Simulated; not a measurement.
# Au2Br6Cs2, PBE: a self-consistent calculation at fixed positions

Program: an electronic-structure code (development build), plane waves with its own PAW datasets. The cell is strained, with displaced atoms. It was generated, and needn't be a real material.

## Input

Lengths are in Å, energies in eV and positions fractional. Keys for the starting density, mixing and convergence are left out.

```yaml
crystal:
  lattice:
    - [0.039431, 7.667943, -0.202547]
    - [7.555901, 0.039431, 0.166164]
    - [3.676586, 4.001278, -5.853224]
  atoms:
    - { symbol: Au, position: [0.006001, 0.005155, 0.989596] }
    - { symbol: Au, position: [0.500439, 0.508806, 0.98645] }
    - { symbol: Br, position: [0.220888, 0.235698, 0.998777] }
    - { symbol: Br, position: [0.229924, 0.77258, 0.996449] }
    - { symbol: Br, position: [0.759098, 0.762398, 0.001402] }
    - { symbol: Br, position: [0.793885, 0.227873, 0.987623] }
    - { symbol: Br, position: [0.717495, 0.707504, 0.562342] }
    - { symbol: Br, position: [0.278716, 0.302943, 0.423968] }
    - { symbol: Cs, position: [0.731146, 0.246651, 0.513235] }
    - { symbol: Cs, position: [0.257915, 0.750381, 0.499998] }
kpoints:
  mp_grid: { grid: [3, 3, 3], shift: [0.5, 0.0, 0.0] }
magnetization:
  spin_polarized: false
scf:
  occupations: { method: fermi_dirac }
  lower_state_search: "off"
hamiltonian:
  pseudopotentials: { kind: paw }
  xc: pbe
basis:
  ecutwfc: 420
```

## Result

- Free energy: -54347.9569 eV per cell, -5434.7957 eV per atom (its zero depends on the PAW datasets)
- Energy extrapolated to zero smearing: -54347.9512 eV per cell
- Valence electrons: 98
- k-points at the start of the run: 14
- Spin: not polarised

Electrons near each atom are the smooth valence density's integral over a sphere (radii in Å: Au 1.40, Br 1.40, Cs 1.40). The spheres may overlap, only waves up to 11 Å⁻¹ are summed, and the values aren't ionic charges.

| Atom | Electrons |
|---|---|
| Au 1 | 17.97 |
| Au 2 | 17.76 |
| Br 3 | 6.10 |
| Br 4 | 6.13 |
| Br 5 | 6.06 |
| Br 6 | 6.20 |
| Br 7 | 6.11 |
| Br 8 | 6.07 |
| Cs 9 | 6.68 |
| Cs 10 | 6.68 |

Long-wave Fourier components of the smooth valence density, as its integral over the cell times exp(-iG·r), in electrons:

| h k l | d, Å | Re | Im |
|---|---|---|---|
| 1 0 1 | 6.559 | 1.28 | -1.03 |
| 0 1 0 | 6.465 | -0.73 | 0.52 |
| 1 0 0 | 6.253 | 0.27 | -0.73 |
| 0 1 1 | 6.215 | 1.77 | 0.14 |
| 0 0 1 | 5.825 | 32.1 | 3.12 |
| 1 1 1 | 5.410 | 30.9 | -0.42 |
| 1 -1 0 | 5.345 | 31.1 | 2.26 |
| 1 -1 1 | 4.077 | 30.9 | 2.69 |
| 1 1 2 | 3.975 | 29.6 | 1.21 |
| 1 1 0 | 3.953 | 29.9 | -2.45 |
| 2 0 1 | 3.830 | 29.2 | 1.52 |
| 1 -1 -1 | 3.813 | 29.1 | 0.53 |
| 0 2 1 | 3.775 | 28.5 | -1.16 |
| 1 0 2 | 3.539 | 6.81 | -0.45 |

This state isn't known to be the ground state.
